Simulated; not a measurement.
# K4F10Sn2, PBE: a self-consistent calculation at fixed positions

Program: an electronic-structure code (development build), plane waves with its own PAW datasets. The cell is a known structure type with other elements put in, then strained and with its atoms displaced. It was generated, and needn't be a real material.

## Input

Lengths are in Å, energies in eV and positions fractional. Keys for the starting density, mixing and convergence are left out.

```yaml
crystal:
  lattice:
    - [6.400614, -0.012307, -0.007425]
    - [3.213763, -7.13261, -0.207997]
    - [0.007717, -0.194188, -6.423402]
  atoms:
    - { symbol: K, position: [0.758484, 0.489667, 0.731153] }
    - { symbol: K, position: [0.251334, 0.501229, 0.255046] }
    - { symbol: F, position: [0.352664, 0.766989, 0.972835] }
    - { symbol: F, position: [0.641331, 0.2216, 0.4731] }
    - { symbol: F, position: [0.117977, 0.231952, 0.034136] }
    - { symbol: F, position: [0.902622, 0.755713, 0.51888] }
    - { symbol: F, position: [0.630486, 0.251337, 0.021887] }
    - { symbol: F, position: [0.349674, 0.768882, 0.524503] }
    - { symbol: F, position: [0.88785, 0.76, 0.975375] }
    - { symbol: F, position: [0.109847, 0.228255, 0.459405] }
    - { symbol: F, position: [0.224725, 0.550221, 0.765574] }
    - { symbol: F, position: [0.76765, 0.465098, 0.248914] }
    - { symbol: K, position: [0.556312, 0.867498, 0.24611] }
    - { symbol: K, position: [0.448927, 0.139283, 0.749549] }
    - { symbol: Sn, position: [0.098498, 0.82128, 0.752831] }
    - { symbol: Sn, position: [0.902963, 0.177832, 0.258574] }
kpoints:
  mp_grid: { grid: [3, 3, 3], shift: [0.0, 0.0, 0.0] }
magnetization:
  spin_polarized: false
scf:
  occupations: { method: tetrahedron }
  lower_state_search: "off"
hamiltonian:
  pseudopotentials: { kind: paw }
  xc: pbe
basis:
  ecutwfc: 420
```

## Result

- Free energy: -26295.3708 eV per cell, -1643.4607 eV per atom (its zero depends on the PAW datasets)
- Valence electrons: 134
- k-points at the start of the run: 14
- Spin: not polarised

Electrons near each atom are the smooth valence density's integral over a sphere (radii in Å: K 1.40, F 0.96, Sn 1.40). The spheres may overlap, only waves up to 11 Å⁻¹ are summed, and the values aren't ionic charges.

| Atom | Electrons |
|---|---|
| K 1 | 7.79 |
| K 2 | 7.80 |
| F 3 | 6.69 |
| F 4 | 6.70 |
| F 5 | 6.67 |
| F 6 | 6.67 |
| F 7 | 6.67 |
| F 8 | 6.69 |
| F 9 | 6.67 |
| F 10 | 6.71 |
| F 11 | 6.75 |
| F 12 | 6.71 |
| K 13 | 7.85 |
| K 14 | 7.87 |
| Sn 15 | 12.42 |
| Sn 16 | 12.31 |

Long-wave Fourier components of the smooth valence density, as its integral over the cell times exp(-iG·r), in electrons:

| h k l | d, Å | Re | Im |
|---|---|---|---|
| 0 1 0 | 7.117 | -2.87 | 0.14 |
| 0 0 1 | 6.415 | -0.63 | -1.28 |
| 1 1 0 | 5.846 | 13.3 | 0.80 |
| 1 0 0 | 5.830 | 11.0 | -1.07 |
| 0 1 1 | 4.911 | -21.6 | 0.50 |
| 0 1 -1 | 4.631 | 19.4 | 0.94 |
| 1 1 1 | 4.378 | -17.6 | 2.19 |
| 1 0 -1 | 4.362 | -17.1 | -1.27 |
| 1 0 1 | 4.268 | 14.3 | -1.72 |
| 1 1 -1 | 4.266 | 16.2 | -0.53 |
| 1 2 0 | 3.818 | -11.3 | -0.21 |
| 1 -1 0 | 3.805 | -16.2 | -2.51 |
| 0 2 0 | 3.558 | -37.4 | -1.41 |
| 1 2 1 | 3.354 | -29.9 | -0.80 |

This state isn't known to be the ground state.
